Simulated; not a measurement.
# B4Ag2, PBEsol with spin-orbit coupling: a self-consistent calculation at fixed positions

Program: an electronic-structure code (development build), plane waves with its own PAW datasets. The cell is strained, with displaced atoms. It was generated, and needn't be a real material.

## Input

Lengths are in Å, energies in eV and positions fractional. Keys for the starting density, mixing and convergence are left out.

```yaml
crystal:
  lattice:
    - [3.097656, -0.032606, -3.432424]
    - [-1.549025, 2.551408, 0.025963]
    - [3.009643, -0.018664, 3.35093]
  atoms:
    - { symbol: B, position: [0.381515, 0.635582, 0.901261] }
    - { symbol: B, position: [0.898405, 0.58304, 0.392035] }
    - { symbol: B, position: [0.088841, 0.384639, 0.546369] }
    - { symbol: B, position: [0.579702, 0.354218, 0.096104] }
    - { symbol: Ag, position: [0.000375, 0.064923, 0.030887] }
    - { symbol: Ag, position: [0.478943, 0.911512, 0.461959] }
kpoints:
  mp_grid: { grid: [4, 7, 5], shift: [0.5, 0.5, 0.0] }
magnetization:
  noncollinear: true
  spin_orbit: true
scf:
  occupations: { method: fermi_dirac }
hamiltonian:
  pseudopotentials: { kind: paw_fr }
  xc: pbesol
basis:
  ecutwfc: 420
```

## Result

- Free energy: -15653.7416 eV per cell, -2608.9569 eV per atom (its zero depends on the PAW datasets)
- Energy extrapolated to zero smearing: -15653.7194 eV per cell
- Valence electrons: 50
- k-points at the start of the run: 70
- Spin: spinor wavefunctions, with every site's spin moment under 0.01 μB

Electrons near each atom are the smooth valence density's integral over a sphere (radii in Å: B 1.15, Ag 1.40). The spheres may overlap, only waves up to 11 Å⁻¹ are summed, and the values aren't ionic charges.

| Atom | Electrons |
|---|---|
| B 1 | 3.28 |
| B 2 | 3.73 |
| B 3 | 3.66 |
| B 4 | 3.45 |
| Ag 5 | 18.68 |
| Ag 6 | 18.67 |

Long-wave Fourier components of the smooth valence density, as its integral over the cell times exp(-iG·r), in electrons:

| h k l | d, Å | Re | Im |
|---|---|---|---|
| 1 0 0 | 4.164 | 0.23 | -2.30 |
| 0 0 1 | 4.083 | -0.08 | -7.10 |
| 1 0 -1 | 3.391 | 20.2 | 1.28 |
| 1 -1 0 | 2.746 | -0.70 | 9.53 |
| 0 1 -1 | 2.713 | 1.30 | -6.26 |
| 1 -1 1 | 2.636 | 20.8 | 0.14 |
| 1 0 1 | 2.596 | 19.7 | 1.56 |
| 0 1 0 | 2.538 | 16.2 | 1.19 |
| 2 -1 0 | 2.107 | 17.6 | 1.08 |
| 2 0 -1 | 2.088 | -0.16 | 1.78 |
| 2 0 0 | 2.082 | 18.1 | 2.38 |
| 1 0 -2 | 2.057 | -0.02 | 5.73 |
| 0 1 -2 | 2.057 | 17.8 | 0.55 |
| 0 0 2 | 2.042 | 16.5 | 0.92 |

This state isn't known to be the ground state.
